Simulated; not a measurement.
# O2, PBE: a self-consistent calculation at fixed positions

Program: an electronic-structure code (development build), plane waves with its own PAW datasets. The system is an isolated atom, molecule or cluster in a periodic box.

## Input

Lengths are in Å, energies in eV and positions fractional. Keys for the starting density, mixing and convergence are left out.

```yaml
crystal:
  lattice:
    - [9.419272, 0.0, 0.0]
    - [0.0, 8.930773, 0.0]
    - [0.0, 0.0, 7.605313]
  atoms:
    - { symbol: O, position: [0.119614, 0.242888, 0.565168] }
    - { symbol: O, position: [0.068316, 0.319188, 0.745031] }
kpoints:
  mp_grid: { grid: [1, 1, 1], shift: [0.0, 0.0, 0.0] }
magnetization:
  spin_polarized: false
scf:
  occupations: { method: fermi_dirac }
  lower_state_search: "off"
hamiltonian:
  pseudopotentials: { kind: paw }
  xc: pbe
basis:
  ecutwfc: 420
```

## Result

- Free energy: -1126.7173 eV per cell, -563.3586 eV per atom (its zero depends on the PAW datasets)
- Energy extrapolated to zero smearing: -1126.5786 eV per cell
- Valence electrons: 12
- k-points at the start of the run: 1
- Spin: not polarised

Electrons near each atom are the smooth valence density's integral over a sphere (radii in Å: O 0.95). The spheres may overlap, only waves up to 11 Å⁻¹ are summed, and the values aren't ionic charges.

| Atom | Electrons |
|---|---|
| O 1 | 5.16 |
| O 2 | 5.16 |

Long-wave Fourier components of the smooth valence density, as its integral over the cell times exp(-iG·r), in electrons:

| h k l | d, Å | Re | Im |
|---|---|---|---|
| 1 0 0 | 9.419 | 9.45 | -6.34 |
| 0 1 0 | 8.931 | -2.16 | -10.9 |
| 0 0 1 | 7.605 | -5.37 | 7.91 |
| 1 1 0 | 6.481 | -7.77 | -7.77 |
| 1 -1 0 | 6.481 | 3.92 | 9.38 |
| 1 0 1 | 5.917 | -0.06 | 9.99 |
| 1 0 -1 | 5.917 | -7.56 | -3.06 |
| 0 1 1 | 5.790 | 6.94 | 2.94 |
| 0 1 -1 | 5.790 | -7.20 | 7.28 |
| 1 1 1 | 4.933 | 8.20 | -1.57 |
| 1 1 -1 | 4.933 | -1.73 | 9.04 |
| 1 -1 1 | 4.933 | -10.0 | -2.05 |
| 1 -1 -1 | 4.933 | 3.26 | -4.99 |
| 2 0 0 | 4.710 | 3.70 | -9.00 |

This state isn't known to be the ground state.
